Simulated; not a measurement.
# Zn2As2, a composed functional: a self-consistent calculation at fixed positions

Program: an electronic-structure code (development build), plane waves with its own PAW datasets. The cell is disordered. It was generated, and needn't be a real material.

## Input

Lengths are in Å, energies in eV and positions fractional. Keys for the starting density, mixing and convergence are left out.

```yaml
crystal:
  lattice:
    - [3.873039, 0.393978, -0.458172]
    - [-0.56859, 4.657906, -0.659749]
    - [0.281996, -0.044666, 4.188782]
  atoms:
    - { symbol: Zn, position: [0.243255, 0.736908, 0.522545] }
    - { symbol: Zn, position: [0.276645, 0.307568, 0.009075] }
    - { symbol: As, position: [0.768997, 0.903892, 0.959037] }
    - { symbol: As, position: [0.80326, 0.282567, 0.510338] }
kpoints:
  mp_grid: { grid: [5, 4, 4], shift: [0.5, 0.5, 0.0] }
magnetization:
  spin_polarized: false
scf:
  occupations: { method: fermi_dirac, width: 0.0212 }
  lower_state_search: "off"
hamiltonian:
  pseudopotentials: { kind: paw }
  xc: { exchange: b88, correlation: pbe }
basis:
  ecutwfc: 420
```

## Result

- Free energy: -16388.9750 eV per cell, -4097.2437 eV per atom (its zero depends on the PAW datasets)
- Energy extrapolated to zero smearing: -16388.9736 eV per cell
- Valence electrons: 54
- k-points at the start of the run: 40
- Spin: not polarised

Electrons near each atom are the smooth valence density's integral over a sphere (radii in Å: Zn 1.40, As 1.40). The spheres may overlap, only waves up to 11 Å⁻¹ are summed, and the values aren't ionic charges.

| Atom | Electrons |
|---|---|
| Zn 1 | 11.08 |
| Zn 2 | 11.12 |
| As 3 | 13.89 |
| As 4 | 13.86 |

Long-wave Fourier components of the smooth valence density, as its integral over the cell times exp(-iG·r), in electrons:

| h k l | d, Å | Re | Im |
|---|---|---|---|
| 0 1 0 | 4.679 | 3.27 | -4.47 |
| 0 0 1 | 4.140 | -0.28 | 4.60 |
| 1 0 0 | 3.914 | 3.99 | 3.51 |
| 0 1 -1 | 3.377 | 10.9 | -2.93 |
| 1 -1 0 | 3.020 | -3.46 | 10.8 |
| 1 1 0 | 2.985 | 4.97 | 8.99 |
| 1 0 -1 | 2.922 | -1.42 | -0.43 |
| 0 1 1 | 2.883 | 5.15 | 1.14 |
| 1 0 1 | 2.773 | -5.97 | 0.82 |
| 1 1 -1 | 2.601 | -24.4 | 14.4 |
| 1 -1 1 | 2.514 | 27.5 | 5.80 |
| 1 -1 -1 | 2.372 | 29.5 | 6.66 |
| 0 2 0 | 2.340 | -17.1 | 14.6 |
| 1 1 1 | 2.274 | -25.0 | 14.5 |

This state isn't known to be the ground state.
